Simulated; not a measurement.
# Mo2O8Br2Fe2, PBE +U: a self-consistent calculation at fixed positions

Program: an electronic-structure code (development build), plane waves with its own PAW datasets. The cell is a known structure type with other elements put in, at an estimated volume. It was generated, and needn't be a real material.

## Input

Lengths are in Å, energies in eV and positions fractional. Keys for the starting density, mixing and convergence are left out.

```yaml
crystal:
  lattice:
    - [6.80572084, 0.0, 0.0]
    - [0.0, 6.80572084, 0.0]
    - [0.0, 0.0, 5.18067118]
  atoms:
    - { symbol: Mo, position: [0.75, 0.25, 0.0], spin: 2.0 }
    - { symbol: Mo, position: [0.25, 0.75, 0.0], spin: -2.0 }
    - { symbol: O, position: [0.25, 0.9608, 0.2067], spin: 0.0 }
    - { symbol: O, position: [0.5392, 0.25, 0.2067], spin: 0.0 }
    - { symbol: O, position: [0.25, 0.5392, 0.2067], spin: 0.0 }
    - { symbol: O, position: [0.9608, 0.25, 0.2067], spin: 0.0 }
    - { symbol: O, position: [0.75, 0.0392, 0.7933], spin: 0.0 }
    - { symbol: O, position: [0.0392, 0.75, 0.7933], spin: 0.0 }
    - { symbol: O, position: [0.75, 0.4608, 0.7933], spin: 0.0 }
    - { symbol: O, position: [0.4608, 0.75, 0.7933], spin: 0.0 }
    - { symbol: Br, position: [0.25, 0.25, 0.7091], spin: 0.0 }
    - { symbol: Br, position: [0.75, 0.75, 0.2909], spin: 0.0 }
    - { symbol: Fe, position: [0.25, 0.25, 0.2704], spin: 4.0 }
    - { symbol: Fe, position: [0.75, 0.75, 0.7296], spin: -4.0 }
kpoints:
  mp_grid: { grid: [3, 3, 4], shift: [0.0, 0.0, 0.0] }
magnetization:
  spin_polarized: true
scf:
  occupations: { method: fermi_dirac, width: 0.0459 }
hamiltonian:
  pseudopotentials: { kind: paw }
  xc: pbe
  hubbard:
    projectors: all-electron-ortho-atomic
    sites: [{ species: Fe, l: d, u_eff: 6.46 }]
basis:
  ecutwfc: 420
```

## Result

- Free energy: -28974.6983 eV per cell, -2069.6213 eV per atom (its zero depends on the PAW datasets)
- Energy extrapolated to zero smearing: -28974.6983 eV per cell
- Valence electrons: 122
- k-points at the start of the run: 12
- Spin: collinear
- Total spin moment of the cell: about 0.0 μB

Electrons near each atom are the smooth valence density's integral over a sphere (radii in Å: Mo 1.40, O 0.95, Br 1.40, Fe 1.40). The spheres may overlap, only waves up to 11 Å⁻¹ are summed, and the values aren't ionic charges. The spin moments are the program's own, from other spheres that don't overlap.

| Atom | Electrons | Spin moment, μB |
|---|---|---|
| Mo 1 | 14.12 | 0.00 |
| Mo 2 | 14.12 | 0.00 |
| O 3 | 5.73 | 0.05 |
| O 4 | 5.73 | 0.05 |
| O 5 | 5.73 | 0.05 |
| O 6 | 5.73 | 0.05 |
| O 7 | 5.73 | -0.05 |
| O 8 | 5.73 | -0.05 |
| O 9 | 5.73 | -0.05 |
| O 10 | 5.73 | -0.05 |
| Br 11 | 6.19 | 0.13 |
| Br 12 | 6.19 | -0.13 |
| Fe 13 | 15.53 | 3.93 |
| Fe 14 | 15.53 | -3.93 |

Long-wave Fourier components of the smooth valence density, as its integral over the cell times exp(-iG·r), in electrons:

| h k l | d, Å | Re | Im |
|---|---|---|---|
| 0 0 1 | 5.181 | 27.1 | 0.00 |
| 1 1 0 | 4.812 | -5.17 | 0.00 |
| 1 -1 0 | 4.812 | 5.17 | 0.00 |
| 0 1 1 | 4.122 | -31.8 | 0.00 |
| 0 1 -1 | 4.122 | 31.8 | 0.00 |
| 1 0 1 | 4.122 | -31.8 | 0.00 |
| 1 0 -1 | 4.122 | 31.8 | 0.00 |
| 1 1 1 | 3.526 | 24.8 | 0.00 |
| 1 1 -1 | 3.526 | 24.8 | 0.00 |
| 1 -1 1 | 3.526 | -24.8 | 0.00 |
| 1 -1 -1 | 3.526 | -24.8 | 0.00 |
| 0 2 0 | 3.403 | -49.5 | 0.00 |
| 2 0 0 | 3.403 | -49.5 | 0.00 |
| 0 2 1 | 2.844 | -10.5 | 0.00 |

This state isn't known to be the ground state.
